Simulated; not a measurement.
# CrCaF6, r2SCAN +U: a self-consistent calculation at fixed positions

Program: an electronic-structure code (development build), plane waves with its own PAW datasets. The cell is strained, with displaced atoms. It was generated, and needn't be a real material.

## Input

Lengths are in Å, energies in eV and positions fractional. Keys for the starting density, mixing and convergence are left out.

```yaml
crystal:
  lattice:
    - [2.718322, 4.669112, 0.050311]
    - [-2.830082, 4.733636, 0.08259]
    - [0.008715, -3.06641, 4.882412]
  atoms:
    - { symbol: Cr, position: [0.999023, 0.990461, 0.983461] }
    - { symbol: Ca, position: [0.490428, 0.480322, 0.478583] }
    - { symbol: F, position: [0.229482, 0.620888, 0.784851] }
    - { symbol: F, position: [0.905275, 0.240154, 0.77188] }
    - { symbol: F, position: [0.615051, 0.913089, 0.746514] }
    - { symbol: F, position: [0.791364, 0.379729, 0.232044] }
    - { symbol: F, position: [0.054328, 0.80315, 0.220928] }
    - { symbol: F, position: [0.368231, 0.066877, 0.215618] }
kpoints:
  mp_grid: { grid: [4, 4, 4], shift: [0.5, 0.5, 0.0] }
magnetization:
  spin_polarized: true
scf:
  occupations: { method: fermi_dirac, width: 0.0488 }
hamiltonian:
  pseudopotentials: { kind: paw }
  xc: r2scan
  hubbard:
    projectors: all-electron-ortho-atomic
    sites: [{ species: Cr, l: d, u_eff: 3.42 }]
basis:
  ecutwfc: 500
```

## Result

- Free energy: -10068.0120 eV per cell, -1258.5015 eV per atom (its zero depends on the PAW datasets)
- Energy extrapolated to zero smearing: -10068.0120 eV per cell
- Valence electrons: 66
- k-points at the start of the run: 32
- Spin: collinear
- Total spin moment of the cell: about 2.0 μB

Electrons near each atom are the smooth valence density's integral over a sphere (radii in Å: Cr 1.40, Ca 1.40, F 0.96). The spheres may overlap, only waves up to 11 Å⁻¹ are summed, and the values aren't ionic charges. The spin moments are the program's own, from other spheres that don't overlap.

| Atom | Electrons | Spin moment, μB |
|---|---|---|
| Cr 1 | 13.45 | 1.93 |
| Ca 2 | 8.33 | 0.00 |
| F 3 | 6.69 | -0.04 |
| F 4 | 6.69 | -0.05 |
| F 5 | 6.67 | -0.06 |
| F 6 | 6.67 | -0.06 |
| F 7 | 6.69 | -0.06 |
| F 8 | 6.69 | -0.04 |

Eigenvalues of the Hubbard occupation matrices (spin up; spin down):

- Cr 1 3d: 0.34 0.35 0.37 0.96 0.97; 0.09 0.10 0.12 0.24 0.25

Long-wave Fourier components of the smooth valence density, as its integral over the cell times exp(-iG·r), in electrons:

| h k l | d, Å | Re | Im |
|---|---|---|---|
| 0 0 1 | 4.925 | 9.30 | 0.25 |
| 0 1 0 | 4.620 | 8.31 | 0.12 |
| 1 0 0 | 4.510 | 8.38 | 0.49 |
| 1 1 -1 | 4.443 | 9.36 | -0.64 |
| 1 1 0 | 4.016 | 19.4 | -0.03 |
| 0 1 -1 | 3.997 | 19.3 | 1.28 |
| 1 0 -1 | 3.975 | 20.3 | -1.13 |
| 0 1 1 | 2.968 | 12.3 | 1.41 |
| 1 0 1 | 2.917 | 13.5 | -1.15 |
| 1 1 -2 | 2.866 | 13.2 | -2.60 |
| 1 -1 0 | 2.773 | -0.69 | -0.95 |
| 1 2 -1 | 2.755 | -2.33 | 2.49 |
| 2 1 -1 | 2.701 | 0.11 | -0.20 |
| 1 1 1 | 2.533 | 1.00 | -0.02 |

This state isn't known to be the ground state.
